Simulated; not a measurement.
# F6O, r2SCAN: a self-consistent calculation at fixed positions

Program: an electronic-structure code (development build), plane waves with its own PAW datasets. The cell is a crystal's, with a point defect. It was generated, and needn't be a real material.

## Input

Lengths are in Å, energies in eV and positions fractional. Keys for the starting density, mixing and convergence are left out.

```yaml
crystal:
  lattice:
    - [2.531543, 4.196573, -0.028925]
    - [-2.303313, 4.064804, -0.028445]
    - [-0.076509, -2.783678, 4.522603]
  atoms:
    - { symbol: F, position: [0.231474, 0.647929, 0.805355] }
    - { symbol: F, position: [0.94264, 0.263359, 0.807447] }
    - { symbol: F, position: [0.63271, 0.904576, 0.782442] }
    - { symbol: F, position: [0.75627, 0.383519, 0.220219] }
    - { symbol: F, position: [0.104538, 0.733325, 0.211985] }
    - { symbol: F, position: [0.351377, 0.151717, 0.260165] }
    - { symbol: O, position: [0.989971, 0.060366, 0.013075] }
kpoints:
  mp_grid: { grid: [5, 5, 4], shift: [0.5, 0.0, 0.5] }
magnetization:
  spin_polarized: false
scf:
  occupations: { method: fermi_dirac }
  lower_state_search: "off"
hamiltonian:
  pseudopotentials: { kind: paw }
  xc: r2scan
basis:
  ecutwfc: 500
```

## Result

- Free energy: -5401.7181 eV per cell, -771.6740 eV per atom (its zero depends on the PAW datasets)
- Energy extrapolated to zero smearing: -5401.5103 eV per cell
- Valence electrons: 48
- k-points at the start of the run: 50
- Spin: not polarised

Electrons near each atom are the smooth valence density's integral over a sphere (radii in Å: F 0.96, O 0.95). The spheres may overlap, only waves up to 11 Å⁻¹ are summed, and the values aren't ionic charges.

| Atom | Electrons |
|---|---|
| F 1 | 6.38 |
| F 2 | 6.44 |
| F 3 | 6.37 |
| F 4 | 6.44 |
| F 5 | 6.35 |
| F 6 | 6.39 |
| O 7 | 5.10 |

Long-wave Fourier components of the smooth valence density, as its integral over the cell times exp(-iG·r), in electrons:

| h k l | d, Å | Re | Im |
|---|---|---|---|
| 0 0 1 | 4.503 | 12.5 | -1.00 |
| 1 0 0 | 4.065 | 8.25 | -1.62 |
| 1 1 -1 | 3.961 | 6.46 | -0.14 |
| 0 1 0 | 3.891 | 3.48 | -2.32 |
| 1 0 -1 | 3.621 | 10.0 | 0.20 |
| 1 1 0 | 3.500 | 5.08 | -0.94 |
| 0 1 -1 | 3.498 | 7.57 | -2.50 |
| 1 0 1 | 2.641 | 3.13 | 0.61 |
| 1 1 -2 | 2.631 | 2.70 | 0.77 |
| 0 1 1 | 2.591 | -2.46 | 1.50 |
| 2 1 -1 | 2.449 | -10.8 | -0.49 |
| 1 -1 0 | 2.415 | -8.53 | 1.35 |
| 1 2 -1 | 2.336 | -10.7 | -0.19 |
| 1 0 -2 | 2.290 | 0.25 | 1.75 |

This state isn't known to be the ground state.
